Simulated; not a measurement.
# LuSi2Ru2, a composed functional: a self-consistent calculation at fixed positions

Program: an electronic-structure code (development build), plane waves with its own PAW datasets. The cell is strained, with displaced atoms. It was generated, and needn't be a real material.

## Input

Lengths are in Å, energies in eV and positions fractional. Keys for the starting density, mixing and convergence are left out.

```yaml
crystal:
  lattice:
    - [-0.042274, 4.108122, -0.033112]
    - [4.160237, -0.042274, 0.038338]
    - [2.015334, 2.070622, -4.719893]
  atoms:
    - { symbol: Lu, position: [0.033334, 0.030372, 0.989231] }
    - { symbol: Si, position: [0.378009, 0.412442, 0.218095] }
    - { symbol: Si, position: [0.613955, 0.582079, 0.754265] }
    - { symbol: Ru, position: [0.757539, 0.230874, 0.488111] }
    - { symbol: Ru, position: [0.313944, 0.756952, 0.477439] }
kpoints:
  mp_grid: { grid: [5, 5, 4], shift: [0.5, 0.0, 0.5] }
magnetization:
  spin_polarized: false
scf:
  occupations: { method: fermi_dirac, width: 0.0778 }
  lower_state_search: "off"
hamiltonian:
  pseudopotentials: { kind: paw }
  xc: { exchange: r2scan, correlation: pbesol }
basis:
  ecutwfc: 500
```

## Result

- Free energy: -27838.0554 eV per cell, -5567.6111 eV per atom (its zero depends on the PAW datasets)
- Energy extrapolated to zero smearing: -27838.0238 eV per cell
- Valence electrons: 65
- k-points at the start of the run: 50
- Spin: not polarised

Electrons near each atom are the smooth valence density's integral over a sphere (radii in Å: Lu 1.40, Si 1.40, Ru 1.40). The spheres may overlap, only waves up to 11 Å⁻¹ are summed, and the values aren't ionic charges.

| Atom | Electrons |
|---|---|
| Lu 1 | 22.85 |
| Si 2 | 4.11 |
| Si 3 | 4.15 |
| Ru 4 | 15.46 |
| Ru 5 | 15.49 |

Long-wave Fourier components of the smooth valence density, as its integral over the cell times exp(-iG·r), in electrons:

| h k l | d, Å | Re | Im |
|---|---|---|---|
| 0 0 1 | 4.721 | -4.36 | -1.34 |
| 0 1 0 | 3.832 | 17.7 | -3.68 |
| 1 0 1 | 3.788 | 19.7 | -3.45 |
| 0 1 1 | 3.781 | 15.9 | -2.80 |
| 1 0 0 | 3.745 | 12.1 | -3.16 |
| 1 -1 0 | 2.952 | 0.71 | 4.73 |
| 1 1 1 | 2.893 | -0.41 | -3.78 |
| 0 1 -1 | 2.532 | 13.5 | -3.84 |
| 1 -1 1 | 2.531 | 31.7 | -1.72 |
| 1 0 2 | 2.518 | 14.1 | -0.99 |
| 0 1 2 | 2.488 | 16.1 | -0.63 |
| 1 0 -1 | 2.479 | 18.3 | -5.25 |
| 1 -1 -1 | 2.476 | 29.6 | -7.00 |
| 1 1 0 | 2.469 | 29.1 | -8.68 |

This state isn't known to be the ground state.
